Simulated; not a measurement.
# O4Ge2, CAM-B3LYP: a self-consistent calculation at fixed positions

Program: an electronic-structure code (development build), plane waves with its own PAW datasets. The cell is a known structure type with other elements put in, then strained and with its atoms displaced. It was generated, and needn't be a real material.

## Input

Lengths are in Å, energies in eV and positions fractional. Keys for the starting density, mixing and convergence are left out.

```yaml
crystal:
  lattice:
    - [4.771788, 0.179076, 0.053504]
    - [0.179076, 5.195802, -0.046478]
    - [0.031057, -0.026978, 2.939713]
  atoms:
    - { symbol: O, position: [0.329908, 0.315265, 0.989842] }
    - { symbol: O, position: [0.208822, 0.822761, 0.450159] }
    - { symbol: O, position: [0.700514, 0.638728, 0.062467] }
    - { symbol: O, position: [0.866673, 0.1709, 0.479083] }
    - { symbol: Ge, position: [0.98894, 0.958087, 0.920128] }
    - { symbol: Ge, position: [0.536972, 0.519654, 0.552318] }
kpoints:
  mp_grid: { grid: [3, 2, 4], shift: [0, 0, 0] }
magnetization:
  spin_polarized: false
scf:
  occupations: { method: gaussian, width: 0.0216 }
hamiltonian:
  pseudopotentials: { kind: paw }
  xc: cam_b3lyp
basis:
  ecutwfc: 420
```

## Result

The hybrid ran on the mesh above. Its free energy and density were then corrected to a 4×4×6 mesh, by adding the change that a BLYP run showed between the two meshes.

- Free energy: -10884.9991 eV per cell, -1814.1665 eV per atom (its zero depends on the PAW datasets)
- Valence electrons: 52
- k-points at the start of the run: 14
- Spin: not polarised

Electrons near each atom are the smooth valence density's integral over a sphere (radii in Å: O 0.95, Ge 1.40). The spheres may overlap, only waves up to 11 Å⁻¹ are summed, and the values aren't ionic charges.

| Atom | Electrons |
|---|---|
| O 1 | 5.57 |
| O 2 | 5.74 |
| O 3 | 5.82 |
| O 4 | 5.71 |
| Ge 5 | 13.60 |
| Ge 6 | 13.67 |

Long-wave Fourier components of the smooth valence density, as the integral over the cell of the density times exp(-iG·r), in electrons:

| h k l | d, Å | Re | Im |
|---|---|---|---|
| 0 1 0 | 5.185 | -1.05 | 3.54 |
| 1 0 0 | 4.762 | 0.96 | 2.44 |
| 1 1 0 | 3.640 | 23.4 | -2.47 |
| 1 -1 0 | 3.387 | 23.7 | -3.87 |
| 0 0 1 | 2.939 | -0.76 | 4.09 |
| 0 2 0 | 2.592 | 8.01 | 1.01 |
| 0 1 -1 | 2.578 | 7.05 | -1.09 |
| 0 1 1 | 2.536 | 8.38 | 1.58 |
| 1 0 1 | 2.527 | 8.69 | 0.61 |
| 1 0 -1 | 2.476 | 8.66 | -1.58 |
| 2 0 0 | 2.381 | 7.15 | 0.17 |
| 1 2 0 | 2.349 | 10.0 | 9.18 |
| 1 1 1 | 2.291 | -13.3 | 11.6 |
| 1 1 -1 | 2.282 | -9.19 | 1.21 |

This state isn't known to be the ground state.
